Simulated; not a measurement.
# O4ErClBi2, PBE +U: a self-consistent calculation at fixed positions

Program: an electronic-structure code (development build), plane waves with its own PAW datasets. The cell is a known structure type with other elements put in, at an estimated volume. It was generated, and needn't be a real material.

## Input

Lengths are in Å, energies in eV and positions fractional. Keys for the starting density, mixing and convergence are left out.

```yaml
crystal:
  lattice:
    - [3.832526, 0.0, 0.0]
    - [0.0, 3.832526, 0.0]
    - [0.0, 0.0, 8.824117]
  atoms:
    - { symbol: O, position: [0.5, 0.0, 0.839] }
    - { symbol: O, position: [0.0, 0.5, 0.839] }
    - { symbol: O, position: [0.5, 0.0, 0.161] }
    - { symbol: O, position: [0.0, 0.5, 0.161] }
    - { symbol: Er, position: [0.0, 0.0, 0.0] }
    - { symbol: Cl, position: [0.0, 0.0, 0.5] }
    - { symbol: Bi, position: [0.5, 0.5, 0.7166] }
    - { symbol: Bi, position: [0.5, 0.5, 0.2834] }
kpoints:
  mp_grid: { grid: [5, 5, 2], shift: [0.0, 0.0, 0.5] }
magnetization:
  spin_polarized: true
scf:
  occupations: { method: cold, width: 0.1978 }
hamiltonian:
  pseudopotentials: { kind: paw }
  xc: pbe
  hubbard:
    projectors: all-electron-ortho-atomic
    sites: [{ species: Er, l: f, u_eff: 5.62 }]
    double_counting: amf
basis:
  ecutwfc: 420
```

## Result

- Free energy: -40239.8391 eV per cell, -5029.9799 eV per atom (its zero depends on the PAW datasets)
- Energy extrapolated to zero smearing: -40239.8391 eV per cell
- Valence electrons: 83
- k-points at the start of the run: 25 (the crystal's symmetry wasn't imposed)
- Spin: collinear
- Total spin moment of the cell: about 1.0 μB

Electrons near each atom are the smooth valence density's integral over a sphere (radii in Å: O 0.95, Er 1.40, Cl 1.28, Bi 1.40). The spheres may overlap, only waves up to 11 Å⁻¹ are summed, and the values aren't ionic charges. The spin moments are the program's own, from other spheres that don't overlap.

| Atom | Electrons | Spin moment, μB |
|---|---|---|
| O 1 | 5.72 | 0.00 |
| O 2 | 5.72 | 0.00 |
| O 3 | 5.72 | 0.00 |
| O 4 | 5.72 | 0.00 |
| Er 5 | 19.85 | 0.99 |
| Cl 6 | 6.21 | 0.00 |
| Bi 7 | 12.80 | 0.00 |
| Bi 8 | 12.80 | 0.00 |

Eigenvalues of the Hubbard occupation matrices (spin up; spin down):

- Er 5 4f: 0.01 1.00 1.00 1.00 1.00 1.00 1.00; 0.01 0.02 1.00 1.00 1.00 1.00 1.00

Long-wave Fourier components of the smooth valence density, as its integral over the cell times exp(-iG·r), in electrons:

| h k l | d, Å | Re | Im |
|---|---|---|---|
| 0 0 1 | 8.824 | 20.8 | 0.00 |
| 0 0 2 | 4.412 | -6.13 | 0.00 |
| 0 1 0 | 3.833 | 1.82 | 0.00 |
| 1 0 0 | 3.833 | 1.82 | 0.00 |
| 0 1 1 | 3.515 | 15.4 | 0.00 |
| 0 1 -1 | 3.515 | 15.4 | 0.00 |
| 1 0 1 | 3.515 | 15.4 | 0.00 |
| 1 0 -1 | 3.515 | 15.4 | 0.00 |
| 0 0 3 | 2.941 | 2.06 | 0.00 |
| 0 1 2 | 2.893 | 31.1 | 0.00 |
| 0 1 -2 | 2.893 | 31.1 | 0.00 |
| 1 0 2 | 2.893 | 31.1 | 0.00 |
| 1 0 -2 | 2.893 | 31.1 | 0.00 |
| 1 1 0 | 2.710 | 13.5 | 0.00 |

This state isn't known to be the ground state. An open f shell has many self-consistent states, and a run often ends in a higher one.
